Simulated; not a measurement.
# MnKCs2F6, r2SCAN: a self-consistent calculation at fixed positions

Program: an electronic-structure code (development build), plane waves with its own PAW datasets. The cell is strained, with displaced atoms. It was generated, and needn't be a real material.

## Input

Lengths are in Å, energies in eV and positions fractional. Keys for the starting density, mixing and convergence are left out.

```yaml
crystal:
  lattice:
    - [-0.059655, 4.555099, 4.675673]
    - [4.608713, 0.004094, 4.611924]
    - [4.645741, 4.528378, -0.032934]
  atoms:
    - { symbol: Mn, position: [0.003498, 0.030507, 0.005047] }
    - { symbol: K, position: [0.464948, 0.578282, 0.495628] }
    - { symbol: Cs, position: [0.266397, 0.216728, 0.287861] }
    - { symbol: Cs, position: [0.743219, 0.771484, 0.734451] }
    - { symbol: F, position: [0.180219, 0.256521, 0.751905] }
    - { symbol: F, position: [0.745961, 0.815546, 0.223448] }
    - { symbol: F, position: [0.862127, 0.185013, 0.173946] }
    - { symbol: F, position: [0.203552, 0.795224, 0.731401] }
    - { symbol: F, position: [0.194827, 0.807337, 0.220042] }
    - { symbol: F, position: [0.76257, 0.265743, 0.765344] }
kpoints:
  mp_grid: { grid: [4, 4, 4], shift: [0.5, 0.0, 0.0] }
magnetization:
  spin_polarized: false
scf:
  occupations: { method: fermi_dirac }
  lower_state_search: "off"
hamiltonian:
  pseudopotentials: { kind: paw }
  xc: r2scan
basis:
  ecutwfc: 500
```

## Result

- Free energy: -21683.8577 eV per cell, -2168.3858 eV per atom (its zero depends on the PAW datasets)
- Energy extrapolated to zero smearing: -21683.6940 eV per cell
- Valence electrons: 84
- k-points at the start of the run: 32
- Spin: not polarised

Electrons near each atom are the smooth valence density's integral over a sphere (radii in Å: Mn 1.40, K 1.40, Cs 1.40, F 0.96). The spheres may overlap, only waves up to 11 Å⁻¹ are summed, and the values aren't ionic charges.

| Atom | Electrons |
|---|---|
| Mn 1 | 16.33 |
| K 2 | 8.01 |
| Cs 3 | 6.69 |
| Cs 4 | 6.68 |
| F 5 | 6.72 |
| F 6 | 6.70 |
| F 7 | 6.99 |
| F 8 | 6.73 |
| F 9 | 6.75 |
| F 10 | 6.69 |

Long-wave Fourier components of the smooth valence density, as its integral over the cell times exp(-iG·r), in electrons:

| h k l | d, Å | Re | Im |
|---|---|---|---|
| 1 0 0 | 5.389 | 16.5 | -2.18 |
| 0 0 1 | 5.348 | 8.92 | 0.61 |
| 1 1 1 | 5.299 | 13.5 | -0.86 |
| 0 1 0 | 5.293 | 16.8 | 0.49 |
| 1 1 0 | 4.659 | 21.1 | -7.60 |
| 0 1 1 | 4.656 | 22.3 | -13.6 |
| 1 0 1 | 4.540 | 20.7 | 4.91 |
| 1 0 -1 | 3.328 | 16.0 | 5.07 |
| 2 1 1 | 3.262 | 12.8 | -8.09 |
| 1 2 1 | 3.260 | 11.2 | -12.4 |
| 1 -1 0 | 3.258 | 14.2 | 8.13 |
| 1 1 2 | 3.243 | 12.5 | -8.03 |
| 0 1 -1 | 3.241 | 11.4 | -0.02 |
| 2 1 0 | 2.825 | 7.91 | -5.64 |

This state isn't known to be the ground state.
